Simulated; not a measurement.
# Hg2I4, PBE: a self-consistent calculation at fixed positions

Program: an electronic-structure code (development build), plane waves with its own PAW datasets. The cell matches entry 9015723 of the Crystallography Open Database, at 1.003 times its volume per atom.

## Input

Lengths are in Å, energies in eV and positions fractional. Keys for the starting density, mixing and convergence are left out.

```yaml
crystal:
  lattice:
    - [4.364598, 0.0, 0.0]
    - [0.0, 4.364598, 0.0]
    - [0.0, 0.0, 12.350011]
  atoms:
    - { symbol: Hg, position: [0.25, 0.75, 0.25] }
    - { symbol: Hg, position: [0.75, 0.25, 0.75] }
    - { symbol: I, position: [0.25, 0.25, 0.3909] }
    - { symbol: I, position: [0.25, 0.25, 0.8909] }
    - { symbol: I, position: [0.75, 0.75, 0.6091] }
    - { symbol: I, position: [0.75, 0.75, 0.1091] }
kpoints:
  mp_grid: { grid: [4, 4, 2], shift: [0.5, 0.5, 0.0] }
magnetization:
  spin_polarized: false
scf:
  occupations: { method: fermi_dirac }
  lower_state_search: "off"
hamiltonian:
  pseudopotentials: { kind: paw }
  xc: pbe
basis:
  ecutwfc: 420
```

## Result

- Free energy: -57680.2464 eV per cell, -9613.3744 eV per atom (its zero depends on the PAW datasets)
- Energy extrapolated to zero smearing: -57680.2464 eV per cell
- Valence electrons: 108
- k-points at the start of the run: 6
- Spin: not polarised

Electrons near each atom are the smooth valence density's integral over a sphere (radii in Å: Hg 1.40, I 1.40). The spheres may overlap, only waves up to 11 Å⁻¹ are summed, and the values aren't ionic charges.

| Atom | Electrons |
|---|---|
| Hg 1 | 18.58 |
| Hg 2 | 18.58 |
| I 3 | 15.08 |
| I 4 | 15.08 |
| I 5 | 15.08 |
| I 6 | 15.08 |

Long-wave Fourier components of the smooth valence density, as its integral over the cell times exp(-iG·r), in electrons:

| h k l | d, Å | Re | Im |
|---|---|---|---|
| 0 0 2 | 6.175 | -23.5 | 0.00 |
| 0 1 1 | 4.115 | 30.4 | 0.00 |
| 0 1 -1 | 4.115 | -30.4 | 0.00 |
| 1 0 1 | 4.115 | -30.4 | 0.00 |
| 1 0 -1 | 4.115 | 30.4 | 0.00 |
| 0 1 2 | 3.564 | 45.2 | 0.00 |
| 0 1 -2 | 3.564 | -45.2 | 0.00 |
| 1 0 2 | 3.564 | 45.2 | 0.00 |
| 1 0 -2 | 3.564 | -45.2 | 0.00 |
| 0 0 4 | 3.087 | -12.7 | 0.00 |
| 1 1 0 | 3.086 | -15.7 | 0.00 |
| 1 -1 0 | 3.086 | 15.7 | 0.00 |
| 0 1 3 | 2.995 | -25.1 | 0.00 |
| 0 1 -3 | 2.995 | 25.1 | 0.00 |

This state isn't known to be the ground state.
